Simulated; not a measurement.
# Pt3Si4La2, a composed functional: a self-consistent calculation at fixed positions

Program: an electronic-structure code (development build), plane waves with its own PAW datasets. The cell is a crystal's, with a point defect. It was generated, and needn't be a real material.

## Input

Lengths are in Å, energies in eV and positions fractional. Keys for the starting density, mixing and convergence are left out.

```yaml
crystal:
  lattice:
    - [-2.144676, 2.145196, 5.298273]
    - [4.290717, 0.000713, 0.000264]
    - [0.001426, 8.580717, 0.000604]
  atoms:
    - { symbol: Pt, position: [0.505997, 0.279746, 0.647108] }
    - { symbol: Pt, position: [0.526288, 0.189965, 0.07423] }
    - { symbol: Pt, position: [0.447896, 0.686681, 0.385613] }
    - { symbol: Si, position: [0.74907, 0.46706, 0.324896] }
    - { symbol: Si, position: [0.809686, 0.432807, 0.78654] }
    - { symbol: Si, position: [0.283485, 0.68289, 0.196089] }
    - { symbol: Si, position: [0.206604, 0.559525, 0.707483] }
    - { symbol: La, position: [0.017554, 0.985463, 0.962406] }
    - { symbol: La, position: [0.052885, 0.970687, 0.490682] }
kpoints:
  mp_grid: { grid: [4, 5, 3], shift: [0.5, 0.0, 0.0] }
magnetization:
  spin_polarized: false
scf:
  occupations: { method: fermi_dirac }
  lower_state_search: "off"
hamiltonian:
  pseudopotentials: { kind: paw }
  xc:
    exchange: { pbe: { weight: 1.0, kappa: 0.958, mu: 0.1938 } }
    correlation: { pbe: { weight: 1.0, beta: 0.0857 } }
basis:
  ecutwfc: 420
```

## Result

- Free energy: -52390.1175 eV per cell, -5821.1242 eV per atom (its zero depends on the PAW datasets)
- Energy extrapolated to zero smearing: -52390.0305 eV per cell
- Valence electrons: 92
- k-points at the start of the run: 30
- Spin: not polarised

Electrons near each atom are the smooth valence density's integral over a sphere (radii in Å: Pt 1.40, Si 1.40, La 1.40). The spheres may overlap, only waves up to 11 Å⁻¹ are summed, and the values aren't ionic charges.

| Atom | Electrons |
|---|---|
| Pt 1 | 16.99 |
| Pt 2 | 17.09 |
| Pt 3 | 17.28 |
| Si 4 | 3.36 |
| Si 5 | 3.73 |
| Si 6 | 3.96 |
| Si 7 | 3.70 |
| La 8 | 8.22 |
| La 9 | 8.27 |

Long-wave Fourier components of the smooth valence density, as its integral over the cell times exp(-iG·r), in electrons:

| h k l | d, Å | Re | Im |
|---|---|---|---|
| 0 0 1 | 7.953 | -8.45 | -3.08 |
| 1 0 1 | 5.454 | 4.01 | 14.3 |
| 1 0 0 | 5.298 | -28.6 | -5.20 |
| 0 1 0 | 3.977 | 2.72 | -10.3 |
| 1 0 2 | 3.977 | 6.68 | 12.9 |
| 1 -1 0 | 3.977 | 2.39 | -16.0 |
| 0 0 2 | 3.977 | 11.1 | -6.64 |
| 1 0 -1 | 3.800 | 7.73 | -0.54 |
| 0 1 1 | 3.777 | 23.9 | -13.1 |
| 1 -1 1 | 3.776 | 5.41 | -5.44 |
| 1 -1 -1 | 3.372 | -19.4 | -13.2 |
| 0 1 -1 | 3.372 | -3.33 | -10.6 |
| 0 1 2 | 3.034 | -15.0 | -5.17 |
| 1 -1 2 | 3.033 | -21.0 | 2.52 |

This state isn't known to be the ground state.
